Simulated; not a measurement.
# CdCl2Lu3SiGa2Mn3, a composed functional: a self-consistent calculation at fixed positions

Program: an electronic-structure code (development build), plane waves with its own PAW datasets. The cell is a stack of two films. It was generated, and needn't be a real material.

## Input

Lengths are in Å, energies in eV and positions fractional. Keys for the starting density, mixing and convergence are left out.

```yaml
crystal:
  lattice:
    - [6.727598, 0.001257, -0.009616]
    - [0.000771, 4.061972, -0.061099]
    - [-0.014866, -0.153786, 10.300769]
  atoms:
    - { symbol: Cd, position: [0.644664, 0.770537, 0.222862] }
    - { symbol: Cl, position: [0.416091, 0.367206, 0.065056] }
    - { symbol: Cl, position: [0.943091, 0.808665, 0.058907] }
    - { symbol: Lu, position: [0.474632, 0.284034, 0.750222] }
    - { symbol: Lu, position: [0.996673, 0.265421, 0.683047] }
    - { symbol: Lu, position: [0.33777, 0.232805, 0.424099] }
    - { symbol: Si, position: [0.772697, 0.293043, 0.431075] }
    - { symbol: Ga, position: [0.286159, 0.721769, 0.625548] }
    - { symbol: Ga, position: [0.749223, 0.765367, 0.826482] }
    - { symbol: Mn, position: [0.646385, 0.778021, 0.603771] }
    - { symbol: Mn, position: [0.147457, 0.837305, 0.895366] }
    - { symbol: Mn, position: [0.996806, 0.781864, 0.405005] }
kpoints:
  mp_grid: { grid: [3, 5, 2], shift: [0.5, 0.0, 0.0] }
magnetization:
  spin_polarized: false
scf:
  occupations: { method: methfessel_paxton, width: 0.2263 }
  lower_state_search: "off"
hamiltonian:
  pseudopotentials: { kind: paw }
  xc: { exchange: { rpbe: 0.63, slater: 0.37 }, correlation: lyp }
basis:
  ecutwfc: 420
```

## Result

- Free energy: -73867.1276 eV per cell, -6155.5940 eV per atom (its zero depends on the PAW datasets)
- Energy extrapolated to zero smearing: -73867.1281 eV per cell
- Valence electrons: 184
- k-points at the start of the run: 16
- Spin: not polarised

Electrons near each atom are the smooth valence density's integral over a sphere (radii in Å: Cd 1.40, Cl 1.28, Lu 1.40, Si 1.40, Ga 1.40, Mn 1.40). The spheres may overlap, only waves up to 11 Å⁻¹ are summed, and the values aren't ionic charges.

| Atom | Electrons |
|---|---|
| Cd 1 | 18.62 |
| Cl 2 | 6.11 |
| Cl 3 | 6.25 |
| Lu 4 | 23.06 |
| Lu 5 | 22.89 |
| Lu 6 | 22.80 |
| Si 7 | 3.18 |
| Ga 8 | 12.41 |
| Ga 9 | 12.08 |
| Mn 10 | 14.50 |
| Mn 11 | 14.22 |
| Mn 12 | 14.19 |

Long-wave Fourier components of the smooth valence density, as its integral over the cell times exp(-iG·r), in electrons:

| h k l | d, Å | Re | Im |
|---|---|---|---|
| 0 0 1 | 10.297 | -33.9 | 38.9 |
| 1 0 0 | 6.728 | -10.9 | -5.50 |
| 1 0 -1 | 5.639 | -3.90 | 6.88 |
| 1 0 1 | 5.625 | 9.98 | 16.2 |
| 0 0 2 | 5.149 | -24.9 | -0.20 |
| 1 0 -2 | 4.094 | -1.00 | -31.6 |
| 1 0 2 | 4.083 | 30.3 | -15.6 |
| 0 1 0 | 4.061 | 5.92 | 10.5 |
| 0 1 -1 | 3.817 | -17.9 | 21.1 |
| 0 1 1 | 3.740 | 20.4 | 11.7 |
| 1 1 0 | 3.477 | -24.1 | 15.5 |
| 1 -1 0 | 3.476 | 41.4 | -12.6 |
| 0 0 3 | 3.432 | 10.1 | -23.7 |
| 2 0 0 | 3.364 | 14.4 | -1.53 |

This state isn't known to be the ground state.
